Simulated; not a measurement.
# DyRu2Si2, RPBE: a self-consistent calculation at fixed positions

Program: an electronic-structure code (development build), plane waves with its own PAW datasets. The cell matches entry 1527149 of the Crystallography Open Database, at 1.014 times its volume per atom.

## Input

Lengths are in Å, energies in eV and positions fractional. Keys for the starting density, mixing and convergence are left out.

```yaml
crystal:
  lattice:
    - [0.0, 4.150815, 0.0]
    - [4.150815, 0.0, 0.0]
    - [2.075407, 2.075407, -4.722544]
  atoms:
    - { symbol: Dy, position: [0.0, 0.0, 0.0] }
    - { symbol: Ru, position: [0.75, 0.25, 0.5] }
    - { symbol: Ru, position: [0.25, 0.75, 0.5] }
    - { symbol: Si, position: [0.354, 0.354, 0.292] }
    - { symbol: Si, position: [0.646, 0.646, 0.708] }
kpoints:
  mp_grid: { grid: [5, 5, 4], shift: [0.5, 0.5, 0.0] }
magnetization:
  spin_polarized: false
scf:
  occupations: { method: fermi_dirac }
  lower_state_search: "off"
hamiltonian:
  pseudopotentials: { kind: paw }
  xc: rpbe
basis:
  ecutwfc: 420
```

## Result

- Free energy: -23666.4483 eV per cell, -4733.2897 eV per atom (its zero depends on the PAW datasets)
- Energy extrapolated to zero smearing: -23666.0335 eV per cell
- Valence electrons: 60
- k-points at the start of the run: 33
- Spin: not polarised

Electrons near each atom are the smooth valence density's integral over a sphere (radii in Å: Dy 1.40, Ru 1.40, Si 1.40). The spheres may overlap, only waves up to 11 Å⁻¹ are summed, and the values aren't ionic charges.

| Atom | Electrons |
|---|---|
| Dy 1 | 17.89 |
| Ru 2 | 15.70 |
| Ru 3 | 15.70 |
| Si 4 | 4.20 |
| Si 5 | 4.20 |

Long-wave Fourier components of the smooth valence density, as its integral over the cell times exp(-iG·r), in electrons:

| h k l | d, Å | Re | Im |
|---|---|---|---|
| 0 0 1 | 4.723 | -11.1 | 0.00 |
| 0 1 0 | 3.800 | 12.4 | 0.00 |
| 0 1 1 | 3.800 | 12.4 | 0.00 |
| 1 0 0 | 3.800 | 12.4 | 0.00 |
| 1 0 1 | 3.800 | 12.4 | 0.00 |
| 1 -1 0 | 2.935 | -4.53 | 0.00 |
| 1 1 1 | 2.935 | -4.53 | 0.00 |
| 0 1 2 | 2.508 | 12.1 | 0.00 |
| 0 1 -1 | 2.508 | 12.1 | 0.00 |
| 1 0 2 | 2.508 | 12.1 | 0.00 |
| 1 0 -1 | 2.508 | 12.1 | 0.00 |
| 1 1 2 | 2.493 | 26.5 | 0.00 |
| 1 -1 1 | 2.493 | 26.5 | 0.00 |
| 1 -1 -1 | 2.493 | 26.5 | 0.00 |

This state isn't known to be the ground state.
